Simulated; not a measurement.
# Tl6Tm2, PBE: a self-consistent calculation at fixed positions

Program: an electronic-structure code (development build), plane waves with its own PAW datasets. The cell is strained, with displaced atoms. It was generated, and needn't be a real material.

## Input

Lengths are in Å, energies in eV and positions fractional. Keys for the starting density, mixing and convergence are left out.

```yaml
crystal:
  lattice:
    - [9.335216, 0.053094, -0.064472]
    - [0.026547, 4.650795, -0.043189]
    - [-0.032236, -0.043189, 4.714145]
  atoms:
    - { symbol: Tl, position: [0.006283, 0.471099, 0.563727] }
    - { symbol: Tl, position: [0.504507, 0.519301, 0.50233] }
    - { symbol: Tl, position: [0.248524, 0.003774, 0.511417] }
    - { symbol: Tl, position: [0.757472, 0.086342, 0.465187] }
    - { symbol: Tl, position: [0.253952, 0.543082, 0.995319] }
    - { symbol: Tl, position: [0.747382, 0.624818, 0.975619] }
    - { symbol: Tm, position: [0.002964, 0.870621, 0.996605] }
    - { symbol: Tm, position: [0.510977, 0.976314, 0.011485] }
kpoints:
  mp_grid: { grid: [2, 4, 4], shift: [0.0, 0.0, 0.5] }
magnetization:
  spin_polarized: false
scf:
  occupations: { method: cold, width: 0.0117 }
  lower_state_search: "off"
hamiltonian:
  pseudopotentials: { kind: paw }
  xc: pbe
basis:
  ecutwfc: 420
```

## Result

- Free energy: -94486.6852 eV per cell, -11810.8357 eV per atom (its zero depends on the PAW datasets)
- Energy extrapolated to zero smearing: -94486.6854 eV per cell
- Valence electrons: 124
- k-points at the start of the run: 16
- Spin: not polarised

Electrons near each atom are the smooth valence density's integral over a sphere (radii in Å: Tl 1.40, Tm 1.40). The spheres may overlap, only waves up to 11 Å⁻¹ are summed, and the values aren't ionic charges.

| Atom | Electrons |
|---|---|
| Tl 1 | 11.42 |
| Tl 2 | 11.37 |
| Tl 3 | 11.32 |
| Tl 4 | 11.36 |
| Tl 5 | 11.41 |
| Tl 6 | 11.50 |
| Tm 7 | 21.09 |
| Tm 8 | 20.95 |

Long-wave Fourier components of the smooth valence density, as its integral over the cell times exp(-iG·r), in electrons:

| h k l | d, Å | Re | Im |
|---|---|---|---|
| 1 0 0 | 9.334 | 0.23 | 0.95 |
| 0 0 1 | 4.713 | 19.6 | 3.35 |
| 2 0 0 | 4.667 | 18.6 | -3.78 |
| 0 1 0 | 4.650 | 14.6 | 20.5 |
| 1 0 -1 | 4.231 | -1.80 | -3.98 |
| 1 0 1 | 4.184 | 1.71 | 6.17 |
| 1 1 0 | 4.181 | -4.24 | 9.68 |
| 1 -1 0 | 4.144 | -5.10 | -5.39 |
| 0 1 -1 | 3.341 | 16.9 | 32.5 |
| 2 0 -1 | 3.339 | 18.0 | -4.37 |
| 2 1 0 | 3.313 | 12.4 | 9.45 |
| 2 0 1 | 3.294 | 18.5 | -0.36 |
| 0 1 1 | 3.280 | 14.2 | 20.3 |
| 2 -1 0 | 3.276 | 9.97 | -12.2 |

This state isn't known to be the ground state.
